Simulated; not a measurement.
# Ir3PrB2, r2SCAN: a self-consistent calculation at fixed positions

Program: an electronic-structure code (development build), plane waves with its own PAW datasets. The cell matches entry 1510724 of the Crystallography Open Database, at 0.995 times its volume per atom.

## Input

Lengths are in Å, energies in eV and positions fractional. Keys for the starting density, mixing and convergence are left out.

```yaml
crystal:
  lattice:
    - [2.751036, 4.764932, 0.0]
    - [-2.751036, 4.764932, 0.0]
    - [0.0, 0.0, 3.098355]
  atoms:
    - { symbol: Ir, position: [0.5, 0.5, 0.5] }
    - { symbol: Ir, position: [0.5, 0.0, 0.5] }
    - { symbol: Ir, position: [0.0, 0.5, 0.5] }
    - { symbol: Pr, position: [0.0, 0.0, 0.0] }
    - { symbol: B, position: [0.3333, 0.3334, 0.0] }
    - { symbol: B, position: [0.6666, 0.6667, 0.0] }
kpoints:
  mp_grid: { grid: [4, 4, 6], shift: [0.0, 0.0, 0.5] }
magnetization:
  spin_polarized: false
scf:
  occupations: { method: fermi_dirac, width: 0.0788 }
  lower_state_search: standard
hamiltonian:
  pseudopotentials: { kind: paw }
  xc: r2scan
basis:
  ecutwfc: 500
```

## Result

- Free energy: -43111.1993 eV per cell, -7185.1999 eV per atom (its zero depends on the PAW datasets)
- Energy extrapolated to zero smearing: -43111.1012 eV per cell
- Valence electrons: 70
- k-points at the start of the run: 21
- Spin: not polarised

Electrons near each atom are the smooth valence density's integral over a sphere (radii in Å: Ir 1.40, Pr 1.40, B 1.15). The spheres may overlap, only waves up to 11 Å⁻¹ are summed, and the values aren't ionic charges.

| Atom | Electrons |
|---|---|
| Ir 1 | 16.36 |
| Ir 2 | 16.36 |
| Ir 3 | 16.36 |
| Pr 4 | 10.53 |
| B 5 | 3.16 |
| B 6 | 3.16 |

Long-wave Fourier components of the smooth valence density, as the integral over the cell of the density times exp(-iG·r), in electrons:

| h k l | d, Å | Re | Im |
|---|---|---|---|
| 0 1 0 | 4.765 | -6.77 | 0.00 |
| 1 0 0 | 4.765 | -6.77 | 0.00 |
| 1 1 0 | 4.765 | -6.77 | 0.00 |
| 0 0 1 | 3.098 | -22.2 | 0.00 |
| 1 -1 0 | 2.751 | -2.12 | 0.00 |
| 1 2 0 | 2.751 | -2.12 | 0.00 |
| 2 1 0 | 2.751 | -2.12 | 0.00 |
| 0 1 1 | 2.598 | 11.8 | 0.00 |
| 0 1 -1 | 2.598 | 11.8 | 0.00 |
| 1 0 1 | 2.598 | 11.8 | 0.00 |
| 1 0 -1 | 2.598 | 11.8 | 0.00 |
| 1 1 1 | 2.598 | 11.8 | 0.00 |
| 1 1 -1 | 2.598 | 11.8 | 0.00 |
| 0 2 0 | 2.382 | 25.4 | 0.00 |

This state isn't known to be the ground state. Spin polarisation was switched off, and a magnetic state may lie much lower.
